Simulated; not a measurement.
# Pt, RPBE: a self-consistent calculation at fixed positions

Program: an electronic-structure code (development build), plane waves with its own PAW datasets. The cell is a known structure type with other elements put in, then strained and with its atoms displaced. It was generated, and needn't be a real material.

## Input

Lengths are in Å, energies in eV and positions fractional. Keys for the starting density, mixing and convergence are left out.

```yaml
crystal:
  lattice:
    - [-1.747999, 1.757228, 1.757799]
    - [1.700673, -1.768963, 1.722209]
    - [1.705398, 1.726362, -1.769535]
  atoms:
    - { symbol: Pt, position: [0.935645, 0.909208, 0.872609] }
kpoints:
  mp_grid: { grid: [7, 7, 7], shift: [0.0, 0.0, 0.0] }
magnetization:
  spin_polarized: false
scf:
  occupations: { method: tetrahedron }
  lower_state_search: "off"
hamiltonian:
  pseudopotentials: { kind: paw }
  xc: rpbe
basis:
  ecutwfc: 420
```

## Result

- Free energy: -12536.1853 eV per cell, -12536.1853 eV per atom (its zero depends on the PAW datasets)
- Valence electrons: 18
- k-points at the start of the run: 172
- Spin: not polarised

Electrons near each atom are the smooth valence density's integral over a sphere (radii in Å: Pt 1.40). The spheres may overlap, only waves up to 11 Å⁻¹ are summed, and the values aren't ionic charges.

| Atom | Electrons |
|---|---|
| Pt 1 | 16.55 |

Long-wave Fourier components of the smooth valence density, as its integral over the cell times exp(-iG·r), in electrons:

| h k l | d, Å | Re | Im |
|---|---|---|---|
| 0 1 -1 | 2.470 | 8.50 | -1.99 |
| 1 0 -1 | 2.467 | 8.04 | -3.36 |
| 1 -1 0 | 2.465 | 8.58 | -1.44 |
| 1 0 0 | 2.452 | 7.96 | 3.41 |
| 0 0 1 | 2.405 | 5.88 | 6.06 |
| 0 1 0 | 2.400 | 7.09 | 4.55 |
| 1 -1 1 | 1.741 | 3.97 | 2.92 |
| 1 1 -1 | 1.740 | 4.84 | 0.85 |
| 1 -1 -1 | 1.702 | 2.66 | -3.86 |
| 2 -1 0 | 1.431 | 2.84 | 0.69 |
| 2 0 -1 | 1.431 | 2.92 | 0.02 |
| 1 1 -2 | 1.426 | 2.33 | -1.69 |
| 1 -2 1 | 1.425 | 2.86 | 0.18 |
| 2 -1 -1 | 1.423 | 2.42 | -1.52 |

This state isn't known to be the ground state.
